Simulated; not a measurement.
# Mo2O4, a composed functional: a self-consistent calculation at fixed positions

Program: an electronic-structure code (development build), plane waves with its own PAW datasets. The cell is disordered. It was generated, and needn't be a real material.

## Input

Lengths are in Å, energies in eV and positions fractional. Keys for the starting density, mixing and convergence are left out.

```yaml
crystal:
  lattice:
    - [4.563178, -0.327922, -0.034417]
    - [0.948738, 4.104785, 0.477702]
    - [0.446075, 0.275362, 3.694564]
  atoms:
    - { symbol: Mo, position: [0.517145, 0.387876, 0.306113] }
    - { symbol: Mo, position: [0.201048, 0.860102, 0.735594] }
    - { symbol: O, position: [0.023801, 0.39983, 0.115619] }
    - { symbol: O, position: [0.698601, 0.902216, 0.69596] }
    - { symbol: O, position: [0.895256, 0.495975, 0.627072] }
    - { symbol: O, position: [0.862855, 0.927427, 0.242473] }
kpoints:
  mp_grid: { grid: [4, 5, 5], shift: [0.0, 0.5, 0.5] }
magnetization:
  spin_polarized: false
scf:
  occupations: { method: methfessel_paxton, width: 0.0373 }
  lower_state_search: "off"
hamiltonian:
  pseudopotentials: { kind: paw }
  xc: { exchange: { pbe: 0.65, b88: 0.35 }, correlation: lda }
basis:
  ecutwfc: 420
```

## Result

- Free energy: -12304.2288 eV per cell, -2050.7048 eV per atom (its zero depends on the PAW datasets)
- Energy extrapolated to zero smearing: -12304.2287 eV per cell
- Valence electrons: 52
- k-points at the start of the run: 51
- Spin: not polarised

Electrons near each atom are the smooth valence density's integral over a sphere (radii in Å: Mo 1.40, O 0.95). The spheres may overlap, only waves up to 11 Å⁻¹ are summed, and the values aren't ionic charges.

| Atom | Electrons |
|---|---|
| Mo 1 | 12.21 |
| Mo 2 | 12.25 |
| O 3 | 5.47 |
| O 4 | 5.52 |
| O 5 | 5.45 |
| O 6 | 5.49 |

Long-wave Fourier components of the smooth valence density, as the integral over the cell of the density times exp(-iG·r), in electrons:

| h k l | d, Å | Re | Im |
|---|---|---|---|
| 1 0 0 | 4.508 | 3.80 | 2.46 |
| 0 1 0 | 4.108 | -1.73 | 3.26 |
| 0 0 1 | 3.638 | -5.05 | 0.43 |
| 1 1 0 | 3.262 | 4.39 | 3.70 |
| 0 1 1 | 3.036 | -11.6 | 7.65 |
| 1 0 1 | 2.944 | 8.81 | 1.59 |
| 1 -1 0 | 2.852 | -0.29 | -4.98 |
| 1 1 1 | 2.734 | 6.56 | -4.22 |
| 1 0 -1 | 2.730 | -0.88 | -7.04 |
| 0 1 -1 | 2.491 | 10.9 | -8.26 |
| 1 -1 -1 | 2.347 | -3.29 | 13.7 |
| 2 0 0 | 2.254 | 1.76 | -0.55 |
| 1 1 -1 | 2.207 | -7.87 | 1.51 |
| 1 -1 1 | 2.154 | 0.97 | -4.52 |

This state isn't known to be the ground state.
